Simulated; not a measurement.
# BaF8B2, r2SCAN: a self-consistent calculation at fixed positions

Program: an electronic-structure code (development build), plane waves with its own PAW datasets. The cell is disordered. It was generated, and needn't be a real material.

## Input

Lengths are in Å, energies in eV and positions fractional. Keys for the starting density, mixing and convergence are left out.

```yaml
crystal:
  lattice:
    - [4.701988, -0.21687, 0.032613]
    - [-1.109326, 4.867513, 0.258996]
    - [0.026319, -0.551911, 6.717424]
  atoms:
    - { symbol: Ba, position: [0.326168, 0.451621, 0.868577] }
    - { symbol: F, position: [0.366531, 0.968257, 0.114002] }
    - { symbol: F, position: [0.672871, 0.538636, 0.26128] }
    - { symbol: F, position: [0.315659, 0.237147, 0.299385] }
    - { symbol: F, position: [0.566578, 0.875101, 0.321563] }
    - { symbol: F, position: [0.556518, 0.005767, 0.652307] }
    - { symbol: F, position: [0.699418, 0.058649, 0.939868] }
    - { symbol: F, position: [0.879186, 0.165977, 0.188998] }
    - { symbol: F, position: [0.726446, 0.739573, 0.529513] }
    - { symbol: B, position: [0.951885, 0.853459, 0.784388] }
    - { symbol: B, position: [0.177481, 0.881908, 0.475414] }
kpoints:
  mp_grid: { grid: [4, 4, 3], shift: [0.5, 0.0, 0.5] }
magnetization:
  spin_polarized: false
scf:
  occupations: { method: fermi_dirac }
  lower_state_search: "off"
hamiltonian:
  pseudopotentials: { kind: paw }
  xc: r2scan
basis:
  ecutwfc: 500
```

## Result

- Free energy: -12731.4117 eV per cell, -1157.4011 eV per atom (its zero depends on the PAW datasets)
- Energy extrapolated to zero smearing: -12731.2427 eV per cell
- Valence electrons: 72
- k-points at the start of the run: 24
- Spin: not polarised

Electrons near each atom are the smooth valence density's integral over a sphere (radii in Å: Ba 1.40, F 0.96, B 1.15). The spheres may overlap, only waves up to 11 Å⁻¹ are summed, and the values aren't ionic charges.

| Atom | Electrons |
|---|---|
| Ba 1 | 7.25 |
| F 2 | 6.58 |
| F 3 | 6.51 |
| F 4 | 6.51 |
| F 5 | 6.49 |
| F 6 | 6.64 |
| F 7 | 6.57 |
| F 8 | 6.50 |
| F 9 | 6.61 |
| B 10 | 2.03 |
| B 11 | 1.83 |

Long-wave Fourier components of the smooth valence density, as its integral over the cell times exp(-iG·r), in electrons:

| h k l | d, Å | Re | Im |
|---|---|---|---|
| 0 0 1 | 6.737 | 1.29 | -13.0 |
| 0 1 0 | 4.817 | 16.9 | 0.25 |
| 1 0 0 | 4.537 | -19.6 | 10.1 |
| 0 1 -1 | 3.968 | 6.85 | -9.91 |
| 0 1 1 | 3.871 | -2.68 | -11.2 |
| 1 -1 0 | 3.853 | 1.56 | 8.37 |
| 1 0 1 | 3.776 | 3.36 | -2.17 |
| 1 0 -1 | 3.751 | 1.73 | -7.52 |
| 1 -1 1 | 3.384 | -11.8 | -0.14 |
| 0 0 2 | 3.369 | -9.94 | 0.25 |
| 1 -1 -1 | 3.307 | -4.39 | 8.05 |
| 1 1 0 | 2.936 | -14.2 | -1.36 |
| 0 1 -2 | 2.795 | 1.62 | 15.9 |
| 0 1 2 | 2.727 | 4.44 | -0.84 |

This state isn't known to be the ground state.
